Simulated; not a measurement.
# NiO2H2, a composed functional: a self-consistent calculation at fixed positions

Program: an electronic-structure code (development build), plane waves with its own PAW datasets. The cell is strained, with displaced atoms. It was generated, and needn't be a real material.

## Input

Lengths are in Å, energies in eV and positions fractional. Keys for the starting density, mixing and convergence are left out.

```yaml
crystal:
  lattice:
    - [3.06655, -0.013777, -0.007729]
    - [-1.545206, 2.748175, -0.014655]
    - [-0.011386, -0.031502, 4.599256]
  atoms:
    - { symbol: Ni, position: [0.030803, 0.00243, 0.003641], spin: 2.0 }
    - { symbol: O, position: [0.362547, 0.664172, 0.204217] }
    - { symbol: O, position: [0.647885, 0.310765, 0.787445] }
    - { symbol: H, position: [0.351295, 0.658456, 0.45759] }
    - { symbol: H, position: [0.673678, 0.338909, 0.557857] }
kpoints:
  mp_grid: { grid: [7, 7, 4], shift: [0, 0, 0] }
magnetization:
  spin_polarized: true
scf:
  occupations: { method: fermi_dirac }
hamiltonian:
  pseudopotentials: { kind: paw }
  xc: { exchange: pbesol, correlation: pbesol, exx: { coeff: 0.179 } }
basis:
  ecutwfc: 420
```

## Result

- Free energy: -6966.0254 eV per cell, -1393.2051 eV per atom (its zero depends on the PAW datasets)
- Energy extrapolated to zero smearing: -6966.0254 eV per cell
- Valence electrons: 32
- k-points at the start of the run: 99
- Spin: collinear
- Total spin moment of the cell: about 2.0 μB

Electrons near each atom are the smooth valence density's integral over a sphere (radii in Å: Ni 1.38, O 0.95, H 0.66). The spheres may overlap, only waves up to 11 Å⁻¹ are summed, and the values aren't ionic charges. The spin moments are the program's own, from other spheres that don't overlap.

| Atom | Electrons | Spin moment, μB |
|---|---|---|
| Ni 1 | 17.88 | 1.65 |
| O 2 | 5.74 | 0.09 |
| O 3 | 5.81 | 0.07 |
| H 4 | 0.68 | 0.00 |
| H 5 | 0.85 | 0.00 |

Long-wave Fourier components of the smooth valence density, as its integral over the cell times exp(-iG·r), in electrons:

| h k l | d, Å | Re | Im |
|---|---|---|---|
| 0 0 1 | 4.599 | 17.0 | -0.21 |
| 0 1 0 | 2.741 | 8.70 | -0.51 |
| 1 -1 0 | 2.686 | 8.72 | -1.86 |
| 1 0 0 | 2.666 | 6.90 | -2.22 |
| 0 1 -1 | 2.369 | 4.80 | -0.27 |
| 0 1 1 | 2.341 | 17.8 | 0.10 |
| 1 -1 1 | 2.322 | 17.5 | -2.89 |
| 1 0 -1 | 2.318 | 16.4 | -2.25 |
| 1 -1 -1 | 2.317 | 4.60 | -0.83 |
| 0 0 2 | 2.299 | 5.85 | -0.92 |
| 1 0 1 | 2.296 | 4.99 | -2.50 |
| 0 1 -2 | 1.774 | 9.24 | 0.29 |
| 1 0 -2 | 1.751 | 13.2 | -1.77 |
| 0 1 2 | 1.750 | 12.8 | 0.01 |

This state isn't known to be the ground state.
